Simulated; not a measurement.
# YPt3, a composed functional: a self-consistent calculation at fixed positions

Program: an electronic-structure code (development build), plane waves with its own PAW datasets. The cell is a known structure type with other elements put in, at an estimated volume. It was generated, and needn't be a real material.

## Input

Lengths are in Å, energies in eV and positions fractional. Keys for the starting density, mixing and convergence are left out.

```yaml
crystal:
  lattice:
    - [4.219056, 0.0, 0.0]
    - [0.0, 4.219056, 0.0]
    - [0.0, 0.0, 4.219056]
  atoms:
    - { symbol: "Y", position: [0.0, 0.0, 0.0] }
    - { symbol: Pt, position: [0.0, 0.5, 0.5] }
    - { symbol: Pt, position: [0.5, 0.0, 0.5] }
    - { symbol: Pt, position: [0.5, 0.5, 0.0] }
kpoints:
  mp_grid: { grid: [3, 3, 3], shift: [0, 0, 0] }
magnetization:
  spin_polarized: false
scf:
  occupations: { method: fermi_dirac }
hamiltonian:
  pseudopotentials: { kind: paw }
  xc: { preset: r2scan0, exx: 0.295 }
basis:
  ecutwfc: 500
```

## Result

The hybrid ran on the mesh above. Its free energy and density were then corrected to a 4×4×4 mesh, by adding the change that an r2SCAN run showed between the two meshes.

- Free energy: -41461.1883 eV per cell, -10365.2971 eV per atom (its zero depends on the PAW datasets)
- Valence electrons: 65
- k-points at the start of the run: 4
- Spin: not polarised

Electrons near each atom are the smooth valence density's integral over a sphere (radii in Å: Y 1.40, Pt 1.40). The spheres may overlap, only waves up to 11 Å⁻¹ are summed, and the values aren't ionic charges.

| Atom | Electrons |
|---|---|
| Y 1 | 8.85 |
| Pt 2 | 16.95 |
| Pt 3 | 16.95 |
| Pt 4 | 16.95 |

Long-wave Fourier components of the smooth valence density, as its integral over the cell times exp(-iG·r), in electrons:

| h k l | d, Å | Re | Im |
|---|---|---|---|
| 0 0 1 | 4.219 | -6.72 | 0.00 |
| 0 1 0 | 4.219 | -6.72 | 0.00 |
| 1 0 0 | 4.219 | -6.72 | 0.00 |
| 0 1 1 | 2.983 | -5.71 | 0.00 |
| 0 1 -1 | 2.983 | -5.71 | 0.00 |
| 1 0 1 | 2.983 | -5.71 | 0.00 |
| 1 0 -1 | 2.983 | -5.71 | 0.00 |
| 1 1 0 | 2.983 | -5.71 | 0.00 |
| 1 -1 0 | 2.983 | -5.71 | 0.00 |
| 1 1 1 | 2.436 | 29.8 | 0.00 |
| 1 1 -1 | 2.436 | 29.8 | 0.00 |
| 1 -1 1 | 2.436 | 29.8 | 0.00 |
| 1 -1 -1 | 2.436 | 29.8 | 0.00 |
| 0 0 2 | 2.110 | 24.1 | 0.00 |

This state isn't known to be the ground state.
